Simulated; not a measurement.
# Lu4O12B4F, a composed functional: a self-consistent calculation at fixed positions

Program: an electronic-structure code (development build), plane waves with its own PAW datasets. The cell is a crystal's, with a point defect. It was generated, and needn't be a real material.

## Input

Lengths are in Å, energies in eV and positions fractional. Keys for the starting density, mixing and convergence are left out.

```yaml
crystal:
  lattice:
    - [5.050843, 2.890139, -5.508173]
    - [-2.50288, 4.297811, 0.000866]
    - [2.51967, 1.443394, 5.502065]
  atoms:
    - { symbol: Lu, position: [0.006758, 0.003473, 0.001362] }
    - { symbol: Lu, position: [0.498116, 0.496877, 0.494484] }
    - { symbol: Lu, position: [0.001724, 0.501175, 0.51108] }
    - { symbol: Lu, position: [0.499859, 0.007682, 0.002393] }
    - { symbol: O, position: [0.107454, 0.639417, 0.861306] }
    - { symbol: O, position: [0.618336, 0.14464, 0.363635] }
    - { symbol: O, position: [0.244211, 0.23599, 0.001218] }
    - { symbol: O, position: [0.754362, 0.719386, 0.495931] }
    - { symbol: O, position: [0.39328, 0.645871, 0.140112] }
    - { symbol: O, position: [0.885158, 0.13847, 0.640275] }
    - { symbol: O, position: [0.387642, 0.852736, 0.63677] }
    - { symbol: O, position: [0.892237, 0.366113, 0.141325] }
    - { symbol: O, position: [0.247272, 0.272313, 0.506147] }
    - { symbol: O, position: [0.753527, 0.781955, 0.994939] }
    - { symbol: O, position: [0.106072, 0.866732, 0.367598] }
    - { symbol: O, position: [0.606544, 0.360472, 0.854523] }
    - { symbol: B, position: [0.247772, 0.495882, 0.006654] }
    - { symbol: B, position: [0.74768, 0.006494, 0.506286] }
    - { symbol: B, position: [0.250072, 0.007096, 0.498369] }
    - { symbol: B, position: [0.749527, 0.50558, 0.989526] }
    - { symbol: F, position: [0.589644, 0.97577, 0.625682] }
kpoints:
  mp_grid: { grid: [3, 4, 3], shift: [0.0, 0.5, 0.5] }
magnetization:
  spin_polarized: false
scf:
  occupations: { method: fermi_dirac, width: 0.0117 }
  lower_state_search: "off"
hamiltonian:
  pseudopotentials: { kind: paw }
  xc: { exchange: r2scan, correlation: pbesol }
basis:
  ecutwfc: 500
```

## Result

- Free energy: -67330.2070 eV per cell, -3206.2003 eV per atom (its zero depends on the PAW datasets)
- Energy extrapolated to zero smearing: -67330.2007 eV per cell
- Valence electrons: 191
- k-points at the start of the run: 18
- Spin: not polarised

Electrons near each atom are the smooth valence density's integral over a sphere (radii in Å: Lu 1.40, O 0.95, B 1.15, F 0.96). The spheres may overlap, only waves up to 11 Å⁻¹ are summed, and the values aren't ionic charges.

| Atom | Electrons |
|---|---|
| Lu 1 | 22.85 |
| Lu 2 | 22.85 |
| Lu 3 | 22.88 |
| Lu 4 | 22.80 |
| O 5 | 5.91 |
| O 6 | 5.97 |
| O 7 | 6.03 |
| O 8 | 5.91 |
| O 9 | 5.90 |
| O 10 | 5.97 |
| O 11 | 5.86 |
| O 12 | 5.86 |
| O 13 | 5.99 |
| O 14 | 5.93 |
| O 15 | 5.91 |
| O 16 | 5.92 |
| B 17 | 5.23 |
| B 18 | 5.57 |
| B 19 | 5.26 |
| B 20 | 4.84 |
| F 21 | 6.83 |

Long-wave Fourier components of the smooth valence density, as its integral over the cell times exp(-iG·r), in electrons:

| h k l | d, Å | Re | Im |
|---|---|---|---|
| 1 0 0 | 7.717 | -4.85 | 2.69 |
| 0 0 1 | 5.992 | -5.11 | 5.48 |
| 1 0 -1 | 5.504 | 6.43 | -1.43 |
| 0 1 0 | 4.973 | 5.82 | -0.85 |
| 1 0 1 | 4.215 | 1.33 | -4.74 |
| 1 -1 0 | 4.193 | -4.06 | 3.00 |
| 1 1 0 | 4.168 | -5.54 | 3.40 |
| 2 0 0 | 3.859 | 60.7 | -7.15 |
| 0 1 -1 | 3.836 | 53.7 | -4.45 |
| 0 1 1 | 3.818 | 52.5 | 1.60 |
| 2 0 -1 | 3.733 | -5.06 | 0.48 |
| 1 -1 -1 | 3.691 | 5.84 | 1.87 |
| 1 1 -1 | 3.689 | 5.20 | 3.08 |
| 1 -1 1 | 3.227 | 0.60 | -7.39 |

This state isn't known to be the ground state.
